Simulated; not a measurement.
# SnVFe2, PBE: a self-consistent calculation at fixed positions

Program: an electronic-structure code (development build), plane waves with its own PAW datasets. The cell is strained, with displaced atoms. It was generated, and needn't be a real material.

## Input

Lengths are in Å, energies in eV and positions fractional. Keys for the starting density, mixing and convergence are left out.

```yaml
crystal:
  lattice:
    - [-0.02871, 2.856736, 2.862688]
    - [2.904674, -0.035257, 2.869235]
    - [2.883669, 2.842279, -0.014252]
  atoms:
    - { symbol: Sn, position: [0.987657, 0.996317, 0.018677] }
    - { symbol: V, position: [0.491653, 0.487088, 0.511543], spin: 2.0 }
    - { symbol: Fe, position: [0.269702, 0.249776, 0.255707], spin: 4.0 }
    - { symbol: Fe, position: [0.743751, 0.772228, 0.746481], spin: 4.0 }
kpoints:
  mp_grid: { grid: [5, 5, 5], shift: [0.5, 0.0, 0.5] }
magnetization:
  spin_polarized: true
scf:
  occupations: { method: fermi_dirac }
hamiltonian:
  pseudopotentials: { kind: paw }
  xc: pbe
basis:
  ecutwfc: 420
```

## Result

- Free energy: -17897.0367 eV per cell, -4474.2592 eV per atom (its zero depends on the PAW datasets)
- Energy extrapolated to zero smearing: -17896.9764 eV per cell
- Valence electrons: 59
- k-points at the start of the run: 63
- Spin: collinear
- Total spin moment of the cell: about 0.9 μB

Electrons near each atom are the smooth valence density's integral over a sphere (radii in Å: Sn 1.40, V 1.40, Fe 1.40). The spheres may overlap, only waves up to 11 Å⁻¹ are summed, and the values aren't ionic charges. The spin moments are the program's own, from other spheres that don't overlap.

| Atom | Electrons | Spin moment, μB |
|---|---|---|
| Sn 1 | 13.02 | -0.01 |
| V 2 | 12.70 | -0.01 |
| Fe 3 | 16.41 | 0.48 |
| Fe 4 | 16.41 | 0.50 |

Long-wave Fourier components of the smooth valence density, as the integral over the cell of the density times exp(-iG·r), in electrons:

| h k l | d, Å | Re | Im |
|---|---|---|---|
| 0 1 0 | 3.353 | 1.69 | -0.65 |
| 1 0 0 | 3.342 | -2.10 | 0.30 |
| 0 0 1 | 3.321 | -0.84 | -0.38 |
| 1 1 1 | 3.299 | 0.90 | -0.82 |
| 0 1 1 | 2.908 | -6.46 | 1.05 |
| 1 1 0 | 2.873 | -6.48 | 4.42 |
| 1 0 1 | 2.867 | -6.35 | 0.63 |
| 1 -1 0 | 2.059 | 28.3 | 0.58 |
| 1 0 -1 | 2.047 | 28.2 | 1.15 |
| 1 2 1 | 2.041 | 27.9 | -2.34 |
| 0 1 -1 | 2.037 | 27.9 | 0.56 |
| 1 1 2 | 2.024 | 27.8 | -2.89 |
| 2 1 1 | 2.022 | 27.6 | -1.73 |
| 1 -1 -1 | 1.758 | 1.27 | 0.59 |

This state isn't known to be the ground state.
